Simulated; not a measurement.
# Ti2Mn4S8, a composed functional: a self-consistent calculation at fixed positions

Program: an electronic-structure code (development build), plane waves with its own PAW datasets. The cell is a known structure type with other elements put in, then strained and with its atoms displaced. It was generated, and needn't be a real material.

## Input

Lengths are in Å, energies in eV and positions fractional. Keys for the starting density, mixing and convergence are left out.

```yaml
crystal:
  lattice:
    - [0.090915, 5.342164, 5.296459]
    - [5.260999, 0.121737, 5.265637]
    - [5.340738, 5.391082, 0.041997]
  atoms:
    - { symbol: Ti, position: [0.103295, 0.123771, 0.107759] }
    - { symbol: Ti, position: [0.867303, 0.878523, 0.912761] }
    - { symbol: Mn, position: [0.489553, 0.519744, 0.475168] }
    - { symbol: Mn, position: [0.982291, 0.484613, 0.48986] }
    - { symbol: Mn, position: [0.5061, 0.520274, 0.999131] }
    - { symbol: Mn, position: [0.483395, 0.004086, 0.517898] }
    - { symbol: S, position: [0.249798, 0.264177, 0.269807] }
    - { symbol: S, position: [0.307747, 0.755651, 0.703604] }
    - { symbol: S, position: [0.25359, 0.243974, 0.745516] }
    - { symbol: S, position: [0.783067, 0.277969, 0.726143] }
    - { symbol: S, position: [0.706104, 0.264169, 0.237114] }
    - { symbol: S, position: [0.717826, 0.763481, 0.725221] }
    - { symbol: S, position: [0.291591, 0.736457, 0.239761] }
    - { symbol: S, position: [0.726678, 0.726917, 0.310725] }
kpoints:
  mp_grid: { grid: [3, 3, 3], shift: [0.5, 0.5, 0.0] }
magnetization:
  spin_polarized: false
scf:
  occupations: { method: gaussian, width: 0.1933 }
  lower_state_search: "off"
hamiltonian:
  pseudopotentials: { kind: paw }
  xc: { exchange: { slater: 0.29, b88: 0.71 }, correlation: pbe }
basis:
  ecutwfc: 420
```

## Result

- Free energy: -27605.5903 eV per cell, -1971.8279 eV per atom (its zero depends on the PAW datasets)
- Energy extrapolated to zero smearing: -27605.3003 eV per cell
- Valence electrons: 132
- k-points at the start of the run: 14
- Spin: not polarised

Electrons near each atom are the smooth valence density's integral over a sphere (radii in Å: Ti 1.40, Mn 1.40, S 1.32). The spheres may overlap, only waves up to 11 Å⁻¹ are summed, and the values aren't ionic charges.

| Atom | Electrons |
|---|---|
| Ti 1 | 10.90 |
| Ti 2 | 10.57 |
| Mn 3 | 14.28 |
| Mn 4 | 14.53 |
| Mn 5 | 14.29 |
| Mn 6 | 14.51 |
| S 7 | 5.22 |
| S 8 | 5.29 |
| S 9 | 5.33 |
| S 10 | 5.35 |
| S 11 | 5.33 |
| S 12 | 5.24 |
| S 13 | 5.35 |
| S 14 | 5.37 |

Long-wave Fourier components of the smooth valence density, as its integral over the cell times exp(-iG·r), in electrons:

| h k l | d, Å | Re | Im |
|---|---|---|---|
| 1 1 1 | 6.187 | 21.1 | -0.46 |
| 0 0 1 | 6.122 | -14.8 | -2.33 |
| 1 0 0 | 6.047 | -17.1 | 1.12 |
| 0 1 0 | 6.000 | -14.0 | 1.60 |
| 1 0 1 | 5.303 | 4.04 | 1.37 |
| 1 1 0 | 5.260 | 0.69 | -11.6 |
| 0 1 1 | 5.253 | 3.74 | 4.91 |
| 1 1 2 | 3.794 | -15.7 | -2.94 |
| 2 1 1 | 3.760 | -17.4 | 9.66 |
| 1 2 1 | 3.720 | -15.2 | -4.65 |
| 1 0 -1 | 3.714 | 16.7 | 1.99 |
| 0 1 -1 | 3.709 | 16.3 | -4.71 |
| 1 -1 0 | 3.673 | 16.7 | 5.49 |
| 2 1 2 | 3.235 | -33.5 | -7.24 |

This state isn't known to be the ground state.
